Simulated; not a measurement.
# OH2, PBE: a self-consistent calculation at fixed positions

Program: an electronic-structure code (development build), plane waves with its own PAW datasets. The system is an isolated atom, molecule or cluster in a periodic box.

## Input

Lengths are in Å, energies in eV and positions fractional. Keys for the starting density, mixing and convergence are left out.

```yaml
crystal:
  lattice:
    - [11.355537, 0.0, 0.0]
    - [0.0, 12.166617, 0.0]
    - [0.0, 0.0, 11.720065]
  atoms:
    - { symbol: O, position: [0.520408588, 0.515931901, 0.466307328] }
    - { symbol: H, position: [0.479591412, 0.447619741, 0.464674718] }
    - { symbol: H, position: [0.496792534, 0.552380259, 0.535325282] }
kpoints:
  mp_grid: { grid: [1, 1, 1], shift: [0.0, 0.0, 0.0] }
magnetization:
  spin_polarized: false
scf:
  occupations: { method: gaussian, width: 0.0224 }
  lower_state_search: "off"
hamiltonian:
  pseudopotentials: { kind: paw }
  xc: pbe
basis:
  ecutwfc: 420
```

## Result

- Free energy: -599.2103 eV per cell, -199.7368 eV per atom (its zero depends on the PAW datasets)
- Energy extrapolated to zero smearing: -599.2103 eV per cell
- Valence electrons: 8
- k-points at the start of the run: 1
- Spin: not polarised

Electrons near each atom are the smooth valence density's integral over a sphere (radii in Å: O 0.95, H 0.66). The spheres may overlap, only waves up to 11 Å⁻¹ are summed, and the values aren't ionic charges.

| Atom | Electrons |
|---|---|
| O 1 | 5.98 |
| H 2 | 1.09 |
| H 3 | 1.07 |

Long-wave Fourier components of the smooth valence density, as its integral over the cell times exp(-iG·r), in electrons:

| h k l | d, Å | Re | Im |
|---|---|---|---|
| 0 1 0 | 12.167 | -7.71 | 0.65 |
| 0 0 1 | 11.720 | -7.62 | -1.36 |
| 1 0 0 | 11.355 | -7.71 | 0.73 |
| 0 1 1 | 8.441 | 7.42 | 0.70 |
| 0 1 -1 | 8.441 | 7.28 | -1.93 |
| 1 1 0 | 8.302 | 7.35 | -1.34 |
| 1 -1 0 | 8.302 | 7.52 | -0.08 |
| 1 0 1 | 8.155 | 7.48 | 0.61 |
| 1 0 -1 | 8.155 | 7.20 | -2.00 |
| 1 1 1 | 6.774 | -7.21 | 0.02 |
| 1 1 -1 | 6.774 | -6.80 | 2.52 |
| 1 -1 1 | 6.774 | -7.24 | -1.21 |
| 1 -1 -1 | 6.774 | -7.09 | 1.37 |
| 0 2 0 | 6.083 | 6.93 | -1.20 |

This state isn't known to be the ground state.
